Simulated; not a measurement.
# YCd, PBE: a self-consistent calculation at fixed positions

Program: an electronic-structure code (development build), plane waves with its own PAW datasets. The cell is a known structure type with other elements put in, then strained and with its atoms displaced. It was generated, and needn't be a real material.

## Input

Lengths are in Å, energies in eV and positions fractional. Keys for the starting density, mixing and convergence are left out.

```yaml
crystal:
  lattice:
    - [3.713252, 0.012987, 0.035093]
    - [0.012987, 3.656371, 0.004953]
    - [0.035093, 0.004953, 3.691689]
  atoms:
    - { symbol: "Y", position: [0.492426, 0.489075, 0.506885] }
    - { symbol: Cd, position: [0.014633, 0.017158, 0.021822] }
kpoints:
  mp_grid: { grid: [5, 5, 5], shift: [0.5, 0.5, 0.5] }
magnetization:
  spin_polarized: false
scf:
  occupations: { method: fermi_dirac }
  lower_state_search: "off"
hamiltonian:
  pseudopotentials: { kind: paw }
  xc: pbe
basis:
  ecutwfc: 420
```

## Result

- Free energy: -12103.8173 eV per cell, -6051.9086 eV per atom (its zero depends on the PAW datasets)
- Energy extrapolated to zero smearing: -12103.7825 eV per cell
- Valence electrons: 31
- k-points at the start of the run: 63
- Spin: not polarised

Electrons near each atom are the smooth valence density's integral over a sphere (radii in Å: Y 1.40, Cd 1.40). The spheres may overlap, only waves up to 11 Å⁻¹ are summed, and the values aren't ionic charges.

| Atom | Electrons |
|---|---|
| Y 1 | 8.84 |
| Cd 2 | 18.87 |

Long-wave Fourier components of the smooth valence density, as the integral over the cell of the density times exp(-iG·r), in electrons:

| h k l | d, Å | Re | Im |
|---|---|---|---|
| 1 0 0 | 3.713 | 8.75 | -1.72 |
| 0 0 1 | 3.691 | 8.67 | -1.81 |
| 0 1 0 | 3.656 | 8.72 | -2.08 |
| 1 0 1 | 2.643 | 16.3 | -2.76 |
| 1 1 0 | 2.614 | 16.2 | -1.90 |
| 0 1 1 | 2.601 | 16.0 | -2.82 |
| 1 -1 0 | 2.596 | 16.4 | 0.10 |
| 0 1 -1 | 2.594 | 16.3 | 0.83 |
| 1 0 -1 | 2.593 | 16.3 | 0.93 |
| 1 1 1 | 2.149 | 6.06 | -3.53 |
| 1 -1 1 | 2.135 | 6.52 | -0.98 |
| 1 1 -1 | 2.118 | 6.56 | -1.13 |
| 1 -1 -1 | 2.112 | 6.41 | 1.41 |
| 2 0 0 | 1.856 | 10.6 | -1.30 |

This state isn't known to be the ground state.
